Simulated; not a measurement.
# Zn16S15, r2SCAN: a self-consistent calculation at fixed positions

Program: an electronic-structure code (development build), plane waves with its own PAW datasets. The cell is a crystal's, with a point defect. It was generated, and needn't be a real material.

## Input

Lengths are in Å, energies in eV and positions fractional. Keys for the starting density, mixing and convergence are left out.

```yaml
crystal:
  lattice:
    - [-5.45716562, 5.45716562, 5.45716562]
    - [5.45716562, -5.45716562, 5.45716562]
    - [5.45716562, 5.45716562, -5.45716562]
  atoms:
    - { symbol: Zn, position: [0.0, 0.0, 0.014628529], spin: 0.25 }
    - { symbol: Zn, position: [0.0, 0.264628529, 0.75], spin: 0.25 }
    - { symbol: Zn, position: [0.0, 0.5, 0.5] }
    - { symbol: Zn, position: [0.0, 0.75, 0.25] }
    - { symbol: Zn, position: [0.264628529, 0.0, 0.75], spin: 0.25 }
    - { symbol: Zn, position: [0.25, 0.25, 0.5] }
    - { symbol: Zn, position: [0.25, 0.5, 0.25] }
    - { symbol: Zn, position: [0.25, 0.75, 0.0] }
    - { symbol: Zn, position: [0.5, 0.0, 0.5] }
    - { symbol: Zn, position: [0.5, 0.25, 0.25] }
    - { symbol: Zn, position: [0.5, 0.5, 0.0] }
    - { symbol: Zn, position: [0.5, 0.75, 0.75] }
    - { symbol: Zn, position: [0.75, 0.0, 0.25] }
    - { symbol: Zn, position: [0.75, 0.25, 0.0] }
    - { symbol: Zn, position: [0.75, 0.5, 0.75] }
    - { symbol: Zn, position: [0.735371471, 0.735371471, 0.485371471], spin: 0.25 }
    - { symbol: S, position: [0.25, 0.25, 0.25] }
    - { symbol: S, position: [0.25, 0.5, 0.0] }
    - { symbol: S, position: [0.25, 0.75, 0.75] }
    - { symbol: S, position: [0.25, 0.0, 0.5] }
    - { symbol: S, position: [0.5, 0.25, 0.0] }
    - { symbol: S, position: [0.5, 0.5, 0.75] }
    - { symbol: S, position: [0.5, 0.75, 0.5] }
    - { symbol: S, position: [0.5, 0.0, 0.25] }
    - { symbol: S, position: [0.75, 0.25, 0.75] }
    - { symbol: S, position: [0.75, 0.5, 0.5] }
    - { symbol: S, position: [0.75, 0.75, 0.25] }
    - { symbol: S, position: [0.75, 0.0, 0.0] }
    - { symbol: S, position: [0.0, 0.25, 0.5] }
    - { symbol: S, position: [0.0, 0.5, 0.25] }
    - { symbol: S, position: [0.0, 0.75, 0.0] }
kpoints:
  mp_grid: { grid: [3, 3, 3], shift: [0.0, 0.0, 0.0] }
magnetization:
  spin_polarized: true
scf:
  occupations: { method: fermi_dirac, width: 0.0876 }
hamiltonian:
  pseudopotentials: { kind: paw }
  xc: r2scan
basis:
  ecutwfc: 500
total_charge: 1
```

## Result

- Free energy: -66830.9686 eV per cell, -2155.8377 eV per atom (its zero depends on the PAW datasets)
- Energy extrapolated to zero smearing: -66830.9607 eV per cell
- Valence electrons: 281
- k-points at the start of the run: 4
- Spin: collinear

Electrons near each atom are the smooth valence density's integral over a sphere (radii in Å: Zn 1.40, S 1.32). The spheres may overlap, only waves up to 11 Å⁻¹ are summed, and the values aren't ionic charges. The spin moments are the program's own, from other spheres that don't overlap.

| Atom | Electrons | Spin moment, μB |
|---|---|---|
| Zn 1 | 11.28 | 0.02 |
| Zn 2 | 11.28 | 0.02 |
| Zn 3 | 11.39 | 0.00 |
| Zn 4 | 11.39 | 0.00 |
| Zn 5 | 11.28 | 0.02 |
| Zn 6 | 11.39 | 0.00 |
| Zn 7 | 11.39 | 0.00 |
| Zn 8 | 11.39 | 0.00 |
| Zn 9 | 11.39 | 0.00 |
| Zn 10 | 11.39 | 0.00 |
| Zn 11 | 11.39 | 0.00 |
| Zn 12 | 11.39 | 0.00 |
| Zn 13 | 11.39 | 0.00 |
| Zn 14 | 11.39 | 0.00 |
| Zn 15 | 11.39 | 0.00 |
| Zn 16 | 11.28 | 0.02 |
| S 17 | 5.44 | 0.01 |
| S 18 | 5.44 | 0.01 |
| S 19 | 5.44 | 0.01 |
| S 20 | 5.44 | 0.01 |
| S 21 | 5.44 | 0.01 |
| S 22 | 5.43 | 0.01 |
| S 23 | 5.44 | 0.01 |
| S 24 | 5.43 | 0.01 |
| S 25 | 5.44 | 0.01 |
| S 26 | 5.44 | 0.01 |
| S 27 | 5.44 | 0.01 |
| S 28 | 5.44 | 0.01 |
| S 29 | 5.44 | 0.01 |
| S 30 | 5.43 | 0.01 |
| S 31 | 5.44 | 0.01 |

Long-wave Fourier components of the smooth valence density, as its integral over the cell times exp(-iG·r), in electrons:

| h k l | d, Å | Re | Im |
|---|---|---|---|
| 1 0 -1 | 7.718 | 0.00 | 7.42 |
| 1 -1 0 | 7.718 | -7.42 | 0.00 |
| 0 0 1 | 7.718 | 0.00 | -7.42 |
| 0 1 0 | 7.718 | -7.42 | 0.00 |
| 0 1 -1 | 7.718 | 0.00 | 7.42 |
| 1 0 0 | 7.718 | -7.42 | 0.00 |
| 1 -1 -1 | 5.457 | 0.00 | 8.53 |
| 1 1 -1 | 5.457 | 0.00 | 8.53 |
| 1 -1 1 | 5.457 | 0.00 | -8.53 |
| 0 2 -1 | 4.456 | 1.69 | 5.88 |
| 1 1 -2 | 4.456 | 5.88 | 1.69 |
| 2 0 -1 | 4.456 | 1.69 | 5.88 |
| 2 -1 0 | 4.456 | -5.88 | 1.69 |
| 2 -1 -1 | 4.456 | 1.69 | 5.88 |

This state isn't known to be the ground state.
